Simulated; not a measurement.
# Ga10Mn4, a composed functional: a self-consistent calculation at fixed positions

Program: an electronic-structure code (development build), plane waves with its own PAW datasets. The cell is a slab in vacuum. It was generated, and needn't be a real material.

## Input

Lengths are in Å, energies in eV and positions fractional. Keys for the starting density, mixing and convergence are left out.

```yaml
crystal:
  lattice:
    - [2.784073, 0.0, 0.0]
    - [-0.018153, 8.940951, 0.0]
    - [0.0, 0.0, 25.61462058]
  atoms:
    - { symbol: Ga, position: [0.008922, 0.503777, 0.43472712] }
    - { symbol: Ga, position: [0.078858, 0.000694, 0.6067168] }
    - { symbol: Ga, position: [0.04, 0.211743, 0.45531481] }
    - { symbol: Ga, position: [0.011038, 0.93914, 0.50672679] }
    - { symbol: Ga, position: [0.009953, 0.797143, 0.41409315] }
    - { symbol: Ga, position: [0.01307, 0.066411, 0.36696241] }
    - { symbol: Ga, position: [0.055782, 0.705059, 0.58613593] }
    - { symbol: Ga, position: [0.055974, 0.440273, 0.53585647] }
    - { symbol: Ga, position: [0.065472, 0.302646, 0.62920238] }
    - { symbol: Ga, position: [0.984441, 0.566781, 0.33184173] }
    - { symbol: Mn, position: [0.558589, 0.675843, 0.49401431] }
    - { symbol: Mn, position: [0.584637, 0.833294, 0.66815827] }
    - { symbol: Mn, position: [0.515274, 0.325087, 0.37333116] }
    - { symbol: Mn, position: [0.572234, 0.18025, 0.54532768] }
kpoints:
  mp_grid: { grid: [6, 2, 1], shift: [0.5, 0.0, 0.0] }
magnetization:
  spin_polarized: false
scf:
  occupations: { method: fermi_dirac, width: 0.0322 }
  lower_state_search: "off"
hamiltonian:
  pseudopotentials: { kind: paw }
  xc:
    exchange: { pbe: { weight: 1.0, kappa: 0.526, mu: 0.1056 } }
    correlation: pbe
efield:
  axis: 3
  dipole_correction: true
  amplitude: -0.288
basis:
  ecutwfc: 420
```

## Result

- Free energy: -52689.3921 eV per cell, -3763.5280 eV per atom (its zero depends on the PAW datasets)
- Energy extrapolated to zero smearing: -52689.3447 eV per cell
- Valence electrons: 190
- k-points at the start of the run: 6
- Spin: not polarised

Electrons near each atom are the smooth valence density's integral over a sphere (radii in Å: Ga 1.40, Mn 1.40). The spheres may overlap, only waves up to 11 Å⁻¹ are summed, and the values aren't ionic charges.

| Atom | Electrons |
|---|---|
| Ga 1 | 12.27 |
| Ga 2 | 12.16 |
| Ga 3 | 12.09 |
| Ga 4 | 12.04 |
| Ga 5 | 11.99 |
| Ga 6 | 11.91 |
| Ga 7 | 11.97 |
| Ga 8 | 12.09 |
| Ga 9 | 11.81 |
| Ga 10 | 11.78 |
| Mn 11 | 14.54 |
| Mn 12 | 14.12 |
| Mn 13 | 14.36 |
| Mn 14 | 14.50 |

Long-wave Fourier components of the smooth valence density, as its integral over the cell times exp(-iG·r), in electrons:

| h k l | d, Å | Re | Im |
|---|---|---|---|
| 0 0 1 | 25.615 | -153 | -2.68 |
| 0 0 2 | 12.807 | 68.8 | 3.13 |
| 0 1 0 | 8.941 | -0.63 | -0.23 |
| 0 0 3 | 8.538 | 5.05 | -0.40 |
| 0 1 1 | 8.441 | -8.15 | 19.5 |
| 0 1 -1 | 8.441 | 9.75 | -15.1 |
| 0 1 2 | 7.331 | 6.92 | -23.5 |
| 0 1 -2 | 7.331 | -10.7 | 15.7 |
| 0 0 4 | 6.404 | -30.1 | -4.36 |
| 0 1 3 | 6.175 | 5.17 | 6.54 |
| 0 1 -3 | 6.175 | 3.57 | -8.41 |
| 0 1 4 | 5.206 | -18.4 | 15.3 |
| 0 1 -4 | 5.206 | 5.01 | 5.92 |
| 0 0 5 | 5.123 | 12.4 | 8.36 |

This state isn't known to be the ground state.
